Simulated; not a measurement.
# AlP, a composed functional: a self-consistent calculation at fixed positions

Program: an electronic-structure code (development build), plane waves with its own PAW datasets. The cell is a known structure type with other elements put in, at an estimated volume, with no exact symmetry. It was generated, and needn't be a real material.

## Input

Lengths are in Å, energies in eV and positions fractional. Keys for the starting density, mixing and convergence are left out.

```yaml
crystal:
  lattice:
    - [0.02359807, 2.77266164, 2.75920025]
    - [2.81598109, -0.00235455, 2.78515188]
    - [2.80397147, 2.78660366, 0.00965605]
  atoms:
    - { symbol: Al, position: [0.996896, 0.019748, 0.988311] }
    - { symbol: P, position: [0.293908, 0.232039, 0.263103] }
kpoints:
  mp_grid: { grid: [6, 6, 6], shift: [0.0, 0.0, 0.0] }
magnetization:
  spin_polarized: false
scf:
  occupations: { method: tetrahedron }
  lower_state_search: "off"
hamiltonian:
  pseudopotentials: { kind: paw }
  xc:
    exchange: { pbe: { weight: 1.0, kappa: 0.957, mu: 0.1079 } }
    correlation: lda
basis:
  ecutwfc: 420
```

## Result

- Free energy: -1284.5644 eV per cell, -642.2822 eV per atom (its zero depends on the PAW datasets)
- Valence electrons: 8
- k-points at the start of the run: 112
- Spin: not polarised

Electrons near each atom are the smooth valence density's integral over a sphere (radii in Å: Al 1.40, P 1.39). The spheres may overlap, only waves up to 11 Å⁻¹ are summed, and the values aren't ionic charges.

| Atom | Electrons |
|---|---|
| Al 1 | 2.25 |
| P 2 | 4.74 |

Long-wave Fourier components of the smooth valence density, as its integral over the cell times exp(-iG·r), in electrons:

| h k l | d, Å | Re | Im |
|---|---|---|---|
| 0 1 0 | 3.228 | 0.89 | -2.24 |
| 1 1 1 | 3.224 | 1.17 | 2.09 |
| 0 0 1 | 3.209 | 0.45 | -2.13 |
| 1 0 0 | 3.188 | 0.02 | -2.07 |
| 0 1 1 | 2.798 | -1.22 | -0.07 |
| 1 0 1 | 2.781 | -1.09 | 0.58 |
| 1 1 0 | 2.767 | -1.16 | 0.22 |
| 1 2 1 | 1.980 | 0.23 | -0.03 |
| 1 1 2 | 1.976 | 0.16 | -0.08 |
| 1 -1 0 | 1.968 | 0.12 | -0.10 |
| 0 1 -1 | 1.967 | 0.16 | 0.06 |
| 2 1 1 | 1.956 | 0.09 | -0.10 |
| 1 0 -1 | 1.955 | 0.04 | -0.03 |
| 1 2 2 | 1.692 | -0.16 | 0.13 |

This state isn't known to be the ground state.
